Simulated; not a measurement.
# PdF2, r2SCAN: a self-consistent calculation at fixed positions

Program: an electronic-structure code (development build), plane waves with its own PAW datasets. The system is an isolated atom, molecule or cluster in a periodic box.

## Input

Lengths are in Å, energies in eV and positions fractional. Keys for the starting density, mixing and convergence are left out.

```yaml
crystal:
  lattice:
    - [14.077793, 0.0, 0.0]
    - [0.0, 14.077793, 0.0]
    - [0.0, 0.0, 14.077793]
  atoms:
    - { symbol: Pd, position: [0.5, 0.5, 0.5], spin: 1 }
    - { symbol: F, position: [0.615972658, 0.5, 0.580453773] }
    - { symbol: F, position: [0.384027342, 0.5, 0.580453773] }
kpoints:
  mp_grid: { grid: [1, 1, 1], shift: [0.0, 0.0, 0.0] }
magnetization:
  spin_polarized: true
scf:
  occupations: { method: cold, width: 0.076 }
hamiltonian:
  pseudopotentials: { kind: paw }
  xc: r2scan
basis:
  ecutwfc: 500
```

## Result

- Free energy: -8600.0252 eV per cell, -2866.6751 eV per atom (its zero depends on the PAW datasets)
- Energy extrapolated to zero smearing: -8600.0252 eV per cell
- Valence electrons: 32
- k-points at the start of the run: 1 (the crystal's symmetry wasn't imposed)
- Spin: collinear
- Total spin moment of the cell: about 0.0 μB

Electrons near each atom are the smooth valence density's integral over a sphere (radii in Å: Pd 1.40, F 0.96). The spheres may overlap, only waves up to 11 Å⁻¹ are summed, and the values aren't ionic charges. The spin moments are the program's own, from other spheres that don't overlap.

| Atom | Electrons | Spin moment, μB |
|---|---|---|
| Pd 1 | 16.92 | 0.00 |
| F 2 | 6.61 | 0.08 |
| F 3 | 6.61 | -0.08 |

Long-wave Fourier components of the smooth valence density, as its integral over the cell times exp(-iG·r), in electrons:

| h k l | d, Å | Re | Im |
|---|---|---|---|
| 0 0 1 | 14.078 | -29.6 | 7.05 |
| 0 1 0 | 14.078 | -31.4 | 0.00 |
| 1 0 0 | 14.078 | -27.8 | 0.00 |
| 0 1 1 | 9.954 | 29.1 | -6.94 |
| 0 1 -1 | 9.954 | 29.1 | 6.94 |
| 1 0 1 | 9.954 | 25.9 | -5.20 |
| 1 0 -1 | 9.954 | 25.9 | 5.20 |
| 1 1 0 | 9.954 | 27.3 | 0.00 |
| 1 -1 0 | 9.954 | 27.3 | 0.00 |
| 1 1 1 | 8.128 | -25.5 | 5.12 |
| 1 1 -1 | 8.128 | -25.5 | -5.12 |
| 1 -1 1 | 8.128 | -25.5 | 5.12 |
| 1 -1 -1 | 8.128 | -25.5 | -5.12 |
| 0 0 2 | 7.039 | 23.4 | -11.8 |

This state isn't known to be the ground state.
